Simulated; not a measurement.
# LaCuBa3, r2SCAN: a self-consistent calculation at fixed positions

Program: an electronic-structure code (development build), plane waves with its own PAW datasets. The cell is disordered. It was generated, and needn't be a real material.

## Input

Lengths are in Å, energies in eV and positions fractional. Keys for the starting density, mixing and convergence are left out.

```yaml
crystal:
  lattice:
    - [5.07243, 0.00281, -0.107774]
    - [0.065685, 5.910053, 0.374428]
    - [1.06261, -0.24263, 5.653486]
  atoms:
    - { symbol: La, position: [0.653718, 0.234941, 0.943093] }
    - { symbol: Cu, position: [0.150218, 0.513061, 0.29379] }
    - { symbol: Ba, position: [0.140693, 0.067624, 0.500627] }
    - { symbol: Ba, position: [0.661739, 0.741227, 0.228781] }
    - { symbol: Ba, position: [0.181493, 0.57662, 0.789912] }
kpoints:
  mp_grid: { grid: [4, 3, 3], shift: [0.0, 0.0, 0.0] }
magnetization:
  spin_polarized: false
scf:
  occupations: { method: tetrahedron }
  lower_state_search: "off"
hamiltonian:
  pseudopotentials: { kind: paw }
  xc: r2scan
basis:
  ecutwfc: 500
```

## Result

- Free energy: -30786.4428 eV per cell, -6157.2886 eV per atom (its zero depends on the PAW datasets)
- Valence electrons: 60
- k-points at the start of the run: 19
- Spin: not polarised

Electrons near each atom are the smooth valence density's integral over a sphere (radii in Å: La 1.40, Cu 1.40, Ba 1.40). The spheres may overlap, only waves up to 11 Å⁻¹ are summed, and the values aren't ionic charges.

| Atom | Electrons |
|---|---|
| La 1 | 8.30 |
| Cu 2 | 18.56 |
| Ba 3 | 7.48 |
| Ba 4 | 7.51 |
| Ba 5 | 7.52 |

Long-wave Fourier components of the smooth valence density, as its integral over the cell times exp(-iG·r), in electrons:

| h k l | d, Å | Re | Im |
|---|---|---|---|
| 0 1 0 | 5.921 | -17.1 | 0.96 |
| 0 0 1 | 5.679 | -1.67 | -14.3 |
| 1 0 0 | 5.005 | 9.34 | -13.3 |
| 0 1 1 | 4.141 | 5.21 | 9.21 |
| 1 0 1 | 4.102 | -14.4 | 6.15 |
| 0 1 -1 | 4.057 | -7.05 | -14.2 |
| 1 1 0 | 3.835 | -6.50 | 14.6 |
| 1 -1 0 | 3.810 | -10.5 | 12.5 |
| 1 0 -1 | 3.483 | -1.42 | 15.7 |
| 1 1 1 | 3.405 | 9.36 | 16.4 |
| 1 -1 1 | 3.340 | 6.56 | -0.96 |
| 1 -1 -1 | 3.013 | -14.7 | -4.96 |
| 1 1 -1 | 2.992 | -2.39 | -8.42 |
| 0 2 0 | 2.960 | 11.3 | -8.52 |

This state isn't known to be the ground state.
